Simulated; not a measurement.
# Co10B5, r2SCAN: a self-consistent calculation at fixed positions

Program: an electronic-structure code (development build), plane waves with its own PAW datasets. The cell is a slab in vacuum. It was generated, and needn't be a real material.

## Input

Lengths are in Å, energies in eV and positions fractional. Keys for the starting density, mixing and convergence are left out.

```yaml
crystal:
  lattice:
    - [3.461152, 0.0, 0.0]
    - [1.557946, -2.935427, 0.0]
    - [0.0, 0.0, 29.12159967]
  atoms:
    - { symbol: Co, position: [0.147162, 0.168008, 0.29187957] }
    - { symbol: Co, position: [0.760838, 0.884825, 0.38066331] }
    - { symbol: Co, position: [0.418433, 0.581034, 0.47261911] }
    - { symbol: Co, position: [0.05583, 0.250477, 0.56635508] }
    - { symbol: Co, position: [0.628422, 0.984864, 0.66167744] }
    - { symbol: Co, position: [0.473166, 0.496952, 0.33050931] }
    - { symbol: Co, position: [0.115082, 0.183483, 0.42548351] }
    - { symbol: Co, position: [0.714969, 0.879261, 0.51866568] }
    - { symbol: Co, position: [0.325114, 0.547151, 0.61750309] }
    - { symbol: Co, position: [0.95478, 0.285111, 0.70812043] }
    - { symbol: B, position: [0.842841, 0.824897, 0.31236624] }
    - { symbol: B, position: [0.415672, 0.487967, 0.40629893] }
    - { symbol: B, position: [0.086318, 0.21713, 0.4991025] }
    - { symbol: B, position: [0.744791, 0.892626, 0.59343902] }
    - { symbol: B, position: [0.366366, 0.596876, 0.68487296] }
kpoints:
  mp_grid: { grid: [6, 6, 1], shift: [0.0, 0.5, 0.0] }
magnetization:
  spin_polarized: false
scf:
  occupations: { method: cold, width: 0.0825 }
  lower_state_search: "off"
hamiltonian:
  pseudopotentials: { kind: paw }
  xc: r2scan
efield:
  axis: 3
  dipole_correction: true
basis:
  ecutwfc: 500
```

## Result

- Free energy: -52091.3152 eV per cell, -3472.7543 eV per atom (its zero depends on the PAW datasets)
- Energy extrapolated to zero smearing: -52091.3187 eV per cell
- Valence electrons: 185
- k-points at the start of the run: 18
- Spin: not polarised

Electrons near each atom are the smooth valence density's integral over a sphere (radii in Å: Co 1.39, B 1.15). The spheres may overlap, only waves up to 11 Å⁻¹ are summed, and the values aren't ionic charges.

| Atom | Electrons |
|---|---|
| Co 1 | 17.05 |
| Co 2 | 17.45 |
| Co 3 | 17.56 |
| Co 4 | 17.42 |
| Co 5 | 17.72 |
| Co 6 | 17.57 |
| Co 7 | 17.56 |
| Co 8 | 17.48 |
| Co 9 | 17.67 |
| Co 10 | 16.84 |
| B 11 | 3.27 |
| B 12 | 3.47 |
| B 13 | 3.33 |
| B 14 | 3.25 |
| B 15 | 3.33 |

Long-wave Fourier components of the smooth valence density, as the integral over the cell of the density times exp(-iG·r), in electrons:

| h k l | d, Å | Re | Im |
|---|---|---|---|
| 0 0 1 | 29.122 | -125 | -2.31 |
| 0 0 2 | 14.561 | 11.8 | 2.04 |
| 0 0 3 | 9.707 | 42.2 | -0.20 |
| 0 0 4 | 7.280 | -13.4 | -0.04 |
| 0 0 5 | 5.824 | -25.3 | -2.10 |
| 0 0 6 | 4.854 | 17.0 | 3.47 |
| 0 0 7 | 4.160 | 13.6 | -0.94 |
| 0 0 8 | 3.640 | -16.2 | -4.19 |
| 0 0 9 | 3.236 | -8.21 | 6.83 |
| 1 0 0 | 3.057 | 0.89 | -4.68 |
| 1 0 1 | 3.041 | -6.92 | 6.98 |
| 1 0 -1 | 3.041 | 13.6 | -2.01 |
| 1 0 2 | 2.992 | -3.63 | -2.32 |
| 1 0 -2 | 2.992 | -7.47 | 2.65 |

This state isn't known to be the ground state. Spin polarisation was switched off, and a magnetic state may lie much lower.
